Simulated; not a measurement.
# Pt2CdSr2Na2BrC2O6, r2SCAN: a self-consistent calculation at fixed positions

Program: an electronic-structure code (development build), plane waves with its own PAW datasets. The cell is a stack of two films. It was generated, and needn't be a real material.

## Input

Lengths are in Å, energies in eV and positions fractional. Keys for the starting density, mixing and convergence are left out.

```yaml
crystal:
  lattice:
    - [4.910335, 0.002879, -0.046036]
    - [2.452223, -5.049613, -0.040068]
    - [-0.103285, 0.037411, 11.07364]
  atoms:
    - { symbol: Pt, position: [0.504485, 0.306296, 0.287365] }
    - { symbol: Pt, position: [0.653345, 0.031778, 0.072125] }
    - { symbol: Cd, position: [0.944679, 0.446915, 0.40184] }
    - { symbol: Sr, position: [0.941285, 0.4649, 0.090036] }
    - { symbol: Sr, position: [0.236662, 0.846903, 0.259475] }
    - { symbol: Na, position: [0.67145, 0.458804, 0.744568] }
    - { symbol: Na, position: [0.310139, 0.145472, 0.640783] }
    - { symbol: Br, position: [0.343446, 0.148476, 0.936311] }
    - { symbol: C, position: [0.97673, 0.814459, 0.831871] }
    - { symbol: C, position: [0.973645, 0.835094, 0.550447] }
    - { symbol: O, position: [0.698389, 0.006268, 0.815989] }
    - { symbol: O, position: [0.197614, 0.894914, 0.819733] }
    - { symbol: O, position: [0.052133, 0.52344, 0.809313] }
    - { symbol: O, position: [0.273317, 0.622447, 0.553434] }
    - { symbol: O, position: [0.791941, 0.724825, 0.553006] }
    - { symbol: O, position: [0.91387, 0.095201, 0.558997] }
kpoints:
  mp_grid: { grid: [4, 4, 2], shift: [0.0, 0.0, 0.0] }
magnetization:
  spin_polarized: false
scf:
  occupations: { method: fermi_dirac }
  lower_state_search: "off"
hamiltonian:
  pseudopotentials: { kind: paw }
  xc: r2scan
total_charge: -2
basis:
  ecutwfc: 500
```

## Result

- Free energy: -50116.1936 eV per cell, -3132.2621 eV per atom (its zero depends on the PAW datasets)
- Energy extrapolated to zero smearing: -50116.1406 eV per cell
- Valence electrons: 147
- k-points at the start of the run: 20
- Spin: not polarised

Electrons near each atom are the smooth valence density's integral over a sphere (radii in Å: Pt 1.40, Cd 1.40, Sr 1.40, Na 1.40, Br 1.40, C 1.06, O 0.95). The spheres may overlap, only waves up to 11 Å⁻¹ are summed, and the values aren't ionic charges.

| Atom | Electrons |
|---|---|
| Pt 1 | 17.07 |
| Pt 2 | 17.56 |
| Cd 3 | 18.84 |
| Sr 4 | 8.25 |
| Sr 5 | 8.16 |
| Na 6 | 8.31 |
| Na 7 | 8.27 |
| Br 8 | 7.20 |
| C 9 | 4.93 |
| C 10 | 5.24 |
| O 11 | 5.97 |
| O 12 | 5.88 |
| O 13 | 5.72 |
| O 14 | 5.76 |
| O 15 | 5.98 |
| O 16 | 5.85 |

Long-wave Fourier components of the smooth valence density, as its integral over the cell times exp(-iG·r), in electrons:

| h k l | d, Å | Re | Im |
|---|---|---|---|
| 0 0 1 | 11.072 | -8.00 | -5.25 |
| 0 0 2 | 5.536 | -6.36 | 3.25 |
| 0 1 0 | 5.051 | -2.53 | -15.1 |
| 0 1 -1 | 4.607 | 35.9 | -11.5 |
| 0 1 1 | 4.584 | 9.02 | 8.73 |
| 1 0 0 | 4.418 | 6.65 | 10.9 |
| 1 1 0 | 4.414 | -15.4 | 14.7 |
| 1 1 -1 | 4.128 | -11.3 | 11.8 |
| 1 0 -1 | 4.123 | -19.2 | -2.07 |
| 1 0 1 | 4.084 | -11.4 | 12.8 |
| 1 1 1 | 4.072 | 0.53 | 13.0 |
| 0 1 -2 | 3.744 | 3.93 | 24.9 |
| 0 1 2 | 3.719 | 10.2 | -13.3 |
| 0 0 3 | 3.691 | -1.51 | -7.71 |

This state isn't known to be the ground state.
